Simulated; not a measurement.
# NdBaFe2O5, PBE: a self-consistent calculation at fixed positions

Program: an electronic-structure code (development build), plane waves with its own PAW datasets. The cell matches entry 4113937 of the Crystallography Open Database, at 1.013 times its volume per atom.

## Input

Lengths are in Å, energies in eV and positions fractional. Keys for the starting density, mixing and convergence are left out.

```yaml
crystal:
  lattice:
    - [3.98776, 0.0, 0.0]
    - [0.0, 3.981503, 0.0]
    - [0.0, 0.0, 7.691029]
  atoms:
    - { symbol: Nd, position: [0.0, 0.0, 0.5] }
    - { symbol: Ba, position: [0.0, 0.0, 0.0] }
    - { symbol: Fe, position: [0.5, 0.5, 0.25847] }
    - { symbol: Fe, position: [0.5, 0.5, 0.74153] }
    - { symbol: O, position: [0.5, 0.5, 0.0] }
    - { symbol: O, position: [0.5, 0.0, 0.3047] }
    - { symbol: O, position: [0.5, 0.0, 0.6953] }
    - { symbol: O, position: [0.0, 0.5, 0.305] }
    - { symbol: O, position: [0.0, 0.5, 0.695] }
kpoints:
  mp_grid: { grid: [5, 5, 3], shift: [0.0, 0.5, 0.5] }
magnetization:
  spin_polarized: false
scf:
  occupations: { method: fermi_dirac, width: 0.0589 }
  lower_state_search: "off"
hamiltonian:
  pseudopotentials: { kind: paw }
  xc: pbe
basis:
  ecutwfc: 420
```

## Result

- Free energy: -25082.2548 eV per cell, -2786.9172 eV per atom (its zero depends on the PAW datasets)
- Energy extrapolated to zero smearing: -25082.0864 eV per cell
- Valence electrons: 86
- k-points at the start of the run: 18
- Spin: not polarised

Electrons near each atom are the smooth valence density's integral over a sphere (radii in Å: Nd 1.40, Ba 1.40, Fe 1.40, O 0.95). The spheres may overlap, only waves up to 11 Å⁻¹ are summed, and the values aren't ionic charges.

| Atom | Electrons |
|---|---|
| Nd 1 | 11.48 |
| Ba 2 | 7.37 |
| Fe 3 | 15.96 |
| Fe 4 | 15.96 |
| O 5 | 5.62 |
| O 6 | 5.63 |
| O 7 | 5.63 |
| O 8 | 5.62 |
| O 9 | 5.62 |

Long-wave Fourier components of the smooth valence density, as the integral over the cell of the density times exp(-iG·r), in electrons:

| h k l | d, Å | Re | Im |
|---|---|---|---|
| 0 0 1 | 7.691 | -7.53 | 0.00 |
| 1 0 0 | 3.988 | -17.1 | 0.00 |
| 0 1 0 | 3.982 | -17.1 | 0.00 |
| 0 0 2 | 3.845 | -22.4 | 0.00 |
| 1 0 1 | 3.540 | -7.04 | 0.00 |
| 1 0 -1 | 3.540 | -7.04 | 0.00 |
| 0 1 1 | 3.536 | -6.99 | 0.00 |
| 0 1 -1 | 3.536 | -6.99 | 0.00 |
| 1 1 0 | 2.818 | 18.0 | 0.00 |
| 1 -1 0 | 2.818 | 18.0 | 0.00 |
| 1 0 2 | 2.768 | 26.1 | 0.00 |
| 1 0 -2 | 2.768 | 26.1 | 0.00 |
| 0 1 2 | 2.766 | 26.0 | 0.00 |
| 0 1 -2 | 2.766 | 26.0 | 0.00 |

This state isn't known to be the ground state. Spin polarisation was switched off, and a magnetic state may lie much lower.
